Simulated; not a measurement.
# Ti2N2Br2, a composed functional: a self-consistent calculation at fixed positions

Program: an electronic-structure code (development build), plane waves with its own PAW datasets. The cell is strained, with displaced atoms. It was generated, and needn't be a real material.

## Input

Lengths are in Å, energies in eV and positions fractional. Keys for the starting density, mixing and convergence are left out.

```yaml
crystal:
  lattice:
    - [3.872442, 0.049733, 0.030543]
    - [0.042413, 3.405811, -0.003297]
    - [0.064805, -0.008202, 8.166283]
  atoms:
    - { symbol: Ti, position: [0.988208, 0.503002, 0.087333], spin: 1.0 }
    - { symbol: Ti, position: [0.510595, 0.015138, 0.925996], spin: 1.0 }
    - { symbol: "N", position: [0.038167, 0.004272, 0.967162], spin: 0.0 }
    - { symbol: "N", position: [0.512391, 0.495553, 0.056243], spin: 0.0 }
    - { symbol: Br, position: [0.018208, 0.001749, 0.335141], spin: 0.0 }
    - { symbol: Br, position: [0.477697, 0.475684, 0.672817], spin: 0.0 }
kpoints:
  mp_grid: { grid: [3, 3, 1], shift: [0, 0, 0] }
magnetization:
  spin_polarized: true
scf:
  occupations: { method: fermi_dirac, width: 0.0266 }
hamiltonian:
  pseudopotentials: { kind: paw }
  xc: { exchange: pbe, correlation: pbe, exx: { coeff: 0.435 } }
basis:
  ecutwfc: 420
```

## Result

The hybrid ran on the mesh above. Its free energy and density were then corrected to a 5×5×3 mesh, by adding the change that a PBE run showed between the two meshes.

- Free energy: -11347.6664 eV per cell, -1891.2777 eV per atom (its zero depends on the PAW datasets)
- Valence electrons: 48
- k-points at the start of the run: 5
- Spin: collinear, with every site's spin moment under 0.01 μB

Electrons near each atom are the smooth valence density's integral over a sphere (radii in Å: Ti 1.40, N 1.02, Br 1.40). The spheres may overlap, only waves up to 11 Å⁻¹ are summed, and the values aren't ionic charges.

| Atom | Electrons |
|---|---|
| Ti 1 | 11.71 |
| Ti 2 | 11.59 |
| N 3 | 5.18 |
| N 4 | 5.15 |
| Br 5 | 6.13 |
| Br 6 | 6.12 |

Long-wave Fourier components of the smooth valence density, as the integral over the cell of the density times exp(-iG·r), in electrons:

| h k l | d, Å | Re | Im |
|---|---|---|---|
| 0 0 1 | 8.165 | 22.1 | -1.33 |
| 0 0 2 | 4.083 | 11.5 | -1.58 |
| 1 0 0 | 3.871 | -0.08 | -0.52 |
| 1 0 1 | 3.520 | 0.06 | -11.1 |
| 1 0 -1 | 3.477 | -0.90 | 12.5 |
| 0 1 0 | 3.405 | 0.01 | -1.41 |
| 0 1 -1 | 3.145 | -0.53 | -4.09 |
| 0 1 1 | 3.140 | 1.02 | 3.14 |
| 1 0 2 | 2.832 | 0.27 | -3.44 |
| 1 0 -2 | 2.787 | -0.89 | 4.21 |
| 0 0 3 | 2.722 | 9.72 | -1.40 |
| 0 1 -2 | 2.618 | 1.21 | -17.7 |
| 0 1 2 | 2.612 | 1.85 | 17.1 |
| 1 1 0 | 2.589 | -2.32 | 0.00 |

This state isn't known to be the ground state. A hybrid can settle in a wrong state on a partly filled d or f shell, so these values are doubtful.
